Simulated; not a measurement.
# YIr2Si2, r2SCAN with spin-orbit coupling: a self-consistent calculation at fixed positions

Program: an electronic-structure code (development build), plane waves with its own PAW datasets. The cell is strained, with displaced atoms. It was generated, and needn't be a real material.

## Input

Lengths are in Å, energies in eV and positions fractional. Keys for the starting density, mixing and convergence are left out.

```yaml
crystal:
  lattice:
    - [0.004963, 4.016738, 0.031348]
    - [3.919215, 0.004963, -0.065904]
    - [2.042679, 1.972517, -5.065019]
  atoms:
    - { symbol: "Y", position: [0.985037, 0.981258, 0.989422] }
    - { symbol: Ir, position: [0.771125, 0.254235, 0.49478], spin: 1, spin_axis: [0.35178, 0.3397, -0.87227] }
    - { symbol: Ir, position: [0.273493, 0.742065, 0.479637], spin: 1, spin_axis: [0.35178, 0.3397, -0.87227] }
    - { symbol: Si, position: [0.386029, 0.368687, 0.247583] }
    - { symbol: Si, position: [0.63792, 0.656075, 0.760332] }
kpoints:
  mp_grid: { grid: [5, 5, 4], shift: [0.5, 0.5, 0.5] }
magnetization:
  noncollinear: true
  spin_orbit: true
scf:
  occupations: { method: fermi_dirac }
hamiltonian:
  pseudopotentials: { kind: paw_fr }
  xc: r2scan
basis:
  ecutwfc: 500
```

## Result

- Free energy: -28985.8378 eV per cell, -5797.1676 eV per atom (its zero depends on the PAW datasets)
- Energy extrapolated to zero smearing: -28985.8138 eV per cell
- Valence electrons: 53
- k-points at the start of the run: 100
- Spin: spinor wavefunctions, with every site's spin moment under 0.01 μB

Electrons near each atom are the smooth valence density's integral over a sphere (radii in Å: Y 1.40, Ir 1.40, Si 1.40). The spheres may overlap, only waves up to 11 Å⁻¹ are summed, and the values aren't ionic charges.

| Atom | Electrons |
|---|---|
| Y 1 | 8.93 |
| Ir 2 | 16.47 |
| Ir 3 | 16.45 |
| Si 4 | 4.40 |
| Si 5 | 4.13 |

Long-wave Fourier components of the smooth valence density, as its integral over the cell times exp(-iG·r), in electrons:

| h k l | d, Å | Re | Im |
|---|---|---|---|
| 0 0 1 | 5.045 | -19.5 | -1.72 |
| 1 0 0 | 3.752 | 3.85 | 0.86 |
| 1 0 1 | 3.712 | 2.87 | 1.39 |
| 0 1 1 | 3.693 | 5.59 | 1.69 |
| 0 1 0 | 3.612 | 3.37 | 0.92 |
| 1 1 1 | 2.808 | -12.3 | 1.88 |
| 1 -1 0 | 2.800 | -11.9 | 2.75 |
| 1 0 -1 | 2.599 | 6.22 | -0.13 |
| 0 1 2 | 2.594 | 2.68 | 0.59 |
| 1 0 2 | 2.559 | 6.44 | 0.91 |
| 0 0 2 | 2.523 | 18.9 | 3.23 |
| 0 1 -1 | 2.512 | 4.79 | 0.18 |
| 1 -1 -1 | 2.485 | 19.7 | -4.06 |
| 1 1 2 | 2.467 | 19.7 | 1.81 |

This state isn't known to be the ground state.
